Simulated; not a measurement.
# Si2Rh4Mg2Se8, a composed functional: a self-consistent calculation at fixed positions

Program: an electronic-structure code (development build), plane waves with its own PAW datasets. The cell is a known structure type with other elements put in, at an estimated volume. It was generated, and needn't be a real material.

## Input

Lengths are in Å, energies in eV and positions fractional. Keys for the starting density, mixing and convergence are left out.

```yaml
crystal:
  lattice:
    - [7.939617, 0.0, 0.0]
    - [0.0, 6.785562, 0.0]
    - [0.0, 0.0, 6.49605]
  atoms:
    - { symbol: Si, position: [0.0, 0.3233, 0.0018] }
    - { symbol: Si, position: [0.5, 0.6767, 0.5018] }
    - { symbol: Rh, position: [0.25326, 0.17867, 0.4933] }
    - { symbol: Rh, position: [0.24674, 0.82133, 0.9933] }
    - { symbol: Rh, position: [0.74674, 0.17867, 0.4933] }
    - { symbol: Rh, position: [0.75326, 0.82133, 0.9933] }
    - { symbol: Mg, position: [0.0, 0.6538, 0.505] }
    - { symbol: Mg, position: [0.5, 0.3462, 0.005] }
    - { symbol: Se, position: [0.23096, 0.16073, 0.12308] }
    - { symbol: Se, position: [0.26904, 0.83927, 0.62308] }
    - { symbol: Se, position: [0.76904, 0.16073, 0.12308] }
    - { symbol: Se, position: [0.73096, 0.83927, 0.62308] }
    - { symbol: Se, position: [0.0, 0.30609, 0.65144] }
    - { symbol: Se, position: [0.5, 0.69391, 0.15144] }
    - { symbol: Se, position: [0.0, 0.64227, 0.1092] }
    - { symbol: Se, position: [0.5, 0.35773, 0.6092] }
kpoints:
  mp_grid: { grid: [3, 3, 3], shift: [0.5, 0.5, 0.5] }
magnetization:
  spin_polarized: false
scf:
  occupations: { method: fermi_dirac, width: 0.0171 }
  lower_state_search: "off"
hamiltonian:
  pseudopotentials: { kind: paw }
  xc:
    exchange: { pbe: { weight: 1.0, kappa: 1.208, mu: 0.2708 } }
    correlation: lyp
basis:
  ecutwfc: 420
```

## Result

- Free energy: -74948.1420 eV per cell, -4684.2589 eV per atom (its zero depends on the PAW datasets)
- Energy extrapolated to zero smearing: -74948.1343 eV per cell
- Valence electrons: 224
- k-points at the start of the run: 8
- Spin: not polarised

Electrons near each atom are the smooth valence density's integral over a sphere (radii in Å: Si 1.40, Rh 1.40, Mg 1.40, Se 1.40). The spheres may overlap, only waves up to 11 Å⁻¹ are summed, and the values aren't ionic charges.

| Atom | Electrons |
|---|---|
| Si 1 | 3.76 |
| Si 2 | 3.76 |
| Rh 3 | 16.36 |
| Rh 4 | 16.36 |
| Rh 5 | 16.36 |
| Rh 6 | 16.36 |
| Mg 7 | 9.01 |
| Mg 8 | 9.01 |
| Se 9 | 15.33 |
| Se 10 | 15.33 |
| Se 11 | 15.33 |
| Se 12 | 15.33 |
| Se 13 | 15.36 |
| Se 14 | 15.36 |
| Se 15 | 15.36 |
| Se 16 | 15.36 |

Long-wave Fourier components of the smooth valence density, as its integral over the cell times exp(-iG·r), in electrons:

| h k l | d, Å | Re | Im |
|---|---|---|---|
| 0 1 0 | 6.786 | 16.4 | 0.00 |
| 1 1 0 | 5.158 | 0.00 | 0.56 |
| 1 -1 0 | 5.158 | 0.00 | -0.56 |
| 1 0 1 | 5.028 | -0.84 | 0.91 |
| 1 0 -1 | 5.028 | -0.84 | -0.91 |
| 0 1 1 | 4.692 | -0.56 | 30.7 |
| 0 1 -1 | 4.692 | 0.56 | 30.7 |
| 1 1 1 | 4.040 | 2.90 | 0.41 |
| 1 1 -1 | 4.040 | 2.90 | -0.41 |
| 1 -1 1 | 4.040 | 2.90 | 0.41 |
| 1 -1 -1 | 4.040 | 2.90 | -0.41 |
| 2 0 0 | 3.970 | -31.0 | 0.00 |
| 2 1 0 | 3.426 | -77.5 | 0.00 |
| 2 -1 0 | 3.426 | -77.5 | 0.00 |

This state isn't known to be the ground state.
